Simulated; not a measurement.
# Ga2F6, PBE: a self-consistent calculation at fixed positions

Program: an electronic-structure code (development build), plane waves with its own PAW datasets. The cell is strained, with displaced atoms. It was generated, and needn't be a real material.

## Input

Lengths are in Å, energies in eV and positions fractional. Keys for the starting density, mixing and convergence are left out.

```yaml
crystal:
  lattice:
    - [5.021203, -0.017024, 0.001853]
    - [-2.525345, 4.379682, -0.029657]
    - [-2.513916, 1.436907, 4.276817]
  atoms:
    - { symbol: Ga, position: [0.025987, 0.993923, 0.039647] }
    - { symbol: Ga, position: [0.491758, 0.504161, 0.481565] }
    - { symbol: F, position: [0.096934, 0.6104, 0.235473] }
    - { symbol: F, position: [0.361068, 0.230026, 0.206071] }
    - { symbol: F, position: [0.771105, 0.875247, 0.30026] }
    - { symbol: F, position: [0.849359, 0.34523, 0.762981] }
    - { symbol: F, position: [0.640016, 0.778674, 0.695672] }
    - { symbol: F, position: [0.254681, 0.098113, 0.809147] }
kpoints:
  mp_grid: { grid: [5, 4, 4], shift: [0.5, 0.0, 0.5] }
magnetization:
  spin_polarized: false
scf:
  occupations: { method: fermi_dirac }
  lower_state_search: "off"
hamiltonian:
  pseudopotentials: { kind: paw }
  xc: pbe
basis:
  ecutwfc: 420
```

## Result

- Free energy: -12417.8593 eV per cell, -1552.2324 eV per atom (its zero depends on the PAW datasets)
- Energy extrapolated to zero smearing: -12417.8593 eV per cell
- Valence electrons: 68
- k-points at the start of the run: 40
- Spin: not polarised

Electrons near each atom are the smooth valence density's integral over a sphere (radii in Å: Ga 1.40, F 0.96). The spheres may overlap, only waves up to 11 Å⁻¹ are summed, and the values aren't ionic charges.

| Atom | Electrons |
|---|---|
| Ga 1 | 14.22 |
| Ga 2 | 12.81 |
| F 3 | 6.76 |
| F 4 | 6.88 |
| F 5 | 6.76 |
| F 6 | 6.74 |
| F 7 | 6.76 |
| F 8 | 6.78 |

Long-wave Fourier components of the smooth valence density, as its integral over the cell times exp(-iG·r), in electrons:

| h k l | d, Å | Re | Im |
|---|---|---|---|
| 0 0 1 | 4.287 | 0.80 | -3.81 |
| 0 1 0 | 4.155 | 3.13 | 0.25 |
| 1 -1 -1 | 4.126 | -0.40 | -3.31 |
| 1 0 0 | 4.106 | 1.31 | -0.68 |
| 1 -1 0 | 3.625 | 23.0 | -2.69 |
| 1 0 -1 | 3.608 | 25.6 | -4.30 |
| 0 1 1 | 3.593 | 23.3 | -5.36 |
| 0 1 -1 | 2.607 | 11.9 | -5.79 |
| 1 -1 -2 | 2.580 | 13.7 | 1.74 |
| 1 0 1 | 2.576 | 11.4 | -9.45 |
| 1 -2 -1 | 2.528 | 2.98 | 2.18 |
| 1 1 0 | 2.513 | 2.23 | -0.51 |
| 2 -1 -1 | 2.511 | 2.60 | -3.12 |
| 1 -1 1 | 2.223 | -2.51 | -10.3 |

This state isn't known to be the ground state.
